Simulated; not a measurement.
# YB2Ru3, a composed functional: a self-consistent calculation at fixed positions

Program: an electronic-structure code (development build), plane waves with its own PAW datasets. The cell is strained, with displaced atoms. It was generated, and needn't be a real material.

## Input

Lengths are in Å, energies in eV and positions fractional. Keys for the starting density, mixing and convergence are left out.

```yaml
crystal:
  lattice:
    - [5.335036, 0.080875, 0.05241]
    - [-2.597478, 4.640757, -0.095423]
    - [0.028954, -0.044155, 3.002339]
  atoms:
    - { symbol: "Y", position: [0.963569, 0.000803, 0.010232] }
    - { symbol: B, position: [0.3143, 0.670672, 0.014167] }
    - { symbol: B, position: [0.680857, 0.320283, 0.958826] }
    - { symbol: Ru, position: [0.460218, 0.960471, 0.451706] }
    - { symbol: Ru, position: [0.486973, 0.496151, 0.56686] }
    - { symbol: Ru, position: [0.966601, 0.476191, 0.527354] }
kpoints:
  mp_grid: { grid: [4, 4, 6], shift: [0.5, 0.5, 0.0] }
magnetization:
  spin_polarized: false
scf:
  occupations: { method: fermi_dirac }
  lower_state_search: "off"
hamiltonian:
  pseudopotentials: { kind: paw }
  xc: { exchange: { rpbe: 0.3, pbe: 0.7 }, correlation: vwn5 }
basis:
  ecutwfc: 420
```

## Result

- Free energy: -22006.6513 eV per cell, -3667.7752 eV per atom (its zero depends on the PAW datasets)
- Energy extrapolated to zero smearing: -22006.5954 eV per cell
- Valence electrons: 65
- k-points at the start of the run: 48
- Spin: not polarised

Electrons near each atom are the smooth valence density's integral over a sphere (radii in Å: Y 1.40, B 1.15, Ru 1.40). The spheres may overlap, only waves up to 11 Å⁻¹ are summed, and the values aren't ionic charges.

| Atom | Electrons |
|---|---|
| Y 1 | 9.10 |
| B 2 | 3.60 |
| B 3 | 3.49 |
| Ru 4 | 15.83 |
| Ru 5 | 15.66 |
| Ru 6 | 15.88 |

Long-wave Fourier components of the smooth valence density, as the integral over the cell of the density times exp(-iG·r), in electrons:

| h k l | d, Å | Re | Im |
|---|---|---|---|
| 1 0 0 | 4.695 | -6.93 | 0.20 |
| 0 1 0 | 4.678 | -7.32 | 0.84 |
| 1 -1 0 | 4.573 | -7.99 | 1.80 |
| 0 0 1 | 3.001 | -19.6 | 2.66 |
| 1 1 0 | 2.729 | -0.35 | -5.42 |
| 2 -1 0 | 2.666 | -2.34 | 0.61 |
| 1 -2 0 | 2.657 | -1.87 | 2.08 |
| 0 1 -1 | 2.561 | 9.98 | 7.04 |
| 1 -1 1 | 2.546 | 11.5 | 5.13 |
| 1 0 1 | 2.532 | 9.41 | 1.85 |
| 1 0 -1 | 2.525 | 11.2 | 1.66 |
| 0 1 1 | 2.492 | 12.1 | -7.88 |
| 1 -1 -1 | 2.473 | 10.6 | -2.84 |
| 2 0 0 | 2.348 | 22.6 | 9.47 |

This state isn't known to be the ground state.
